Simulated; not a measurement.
# NGeCa3, a composed functional: a self-consistent calculation at fixed positions

Program: an electronic-structure code (development build), plane waves with its own PAW datasets. The cell is disordered. It was generated, and needn't be a real material.

## Input

Lengths are in Å, energies in eV and positions fractional. Keys for the starting density, mixing and convergence are left out.

```yaml
crystal:
  lattice:
    - [5.533543, 0.047012, -0.62908]
    - [0.079279, 4.677203, 0.164805]
    - [0.515369, -0.195686, 4.576195]
  atoms:
    - { symbol: "N", position: [0.694816, 0.877526, 0.907505] }
    - { symbol: Ge, position: [0.571565, 0.328379, 0.984932] }
    - { symbol: Ca, position: [0.022147, 0.438496, 0.409439] }
    - { symbol: Ca, position: [0.144576, 0.975297, 0.907094] }
    - { symbol: Ca, position: [0.516887, 0.783919, 0.406868] }
kpoints:
  mp_grid: { grid: [3, 4, 4], shift: [0.5, 0.0, 0.5] }
magnetization:
  spin_polarized: false
scf:
  occupations: { method: fermi_dirac, width: 0.0674 }
  lower_state_search: "off"
hamiltonian:
  pseudopotentials: { kind: paw }
  xc: { exchange: { pbe: 0.86, slater: 0.14 }, correlation: vwn5 }
basis:
  ecutwfc: 420
```

## Result

- Free energy: -10190.3788 eV per cell, -2038.0758 eV per atom (its zero depends on the PAW datasets)
- Energy extrapolated to zero smearing: -10190.3485 eV per cell
- Valence electrons: 49
- k-points at the start of the run: 24
- Spin: not polarised

Electrons near each atom are the smooth valence density's integral over a sphere (radii in Å: N 1.02, Ge 1.40, Ca 1.40). The spheres may overlap, only waves up to 11 Å⁻¹ are summed, and the values aren't ionic charges.

| Atom | Electrons |
|---|---|
| N 1 | 4.58 |
| Ge 2 | 12.81 |
| Ca 3 | 8.48 |
| Ca 4 | 8.53 |
| Ca 5 | 8.55 |

Long-wave Fourier components of the smooth valence density, as its integral over the cell times exp(-iG·r), in electrons:

| h k l | d, Å | Re | Im |
|---|---|---|---|
| 1 0 0 | 5.568 | -7.86 | 3.04 |
| 0 1 0 | 4.680 | -0.30 | -1.63 |
| 0 0 1 | 4.609 | 9.09 | -0.55 |
| 1 1 0 | 3.621 | 1.62 | -4.05 |
| 1 0 -1 | 3.553 | -7.51 | 3.09 |
| 1 0 1 | 3.548 | -7.15 | 4.36 |
| 1 -1 0 | 3.546 | -0.80 | -3.21 |
| 0 1 -1 | 3.293 | 4.98 | -15.6 |
| 0 1 1 | 3.275 | 6.81 | -2.44 |
| 1 1 -1 | 2.854 | 17.0 | 4.13 |
| 1 1 1 | 2.840 | 11.1 | 13.9 |
| 1 -1 1 | 2.815 | 14.1 | -12.2 |
| 1 -1 -1 | 2.806 | 2.05 | -22.2 |
| 2 0 0 | 2.784 | 12.1 | -17.0 |

This state isn't known to be the ground state.
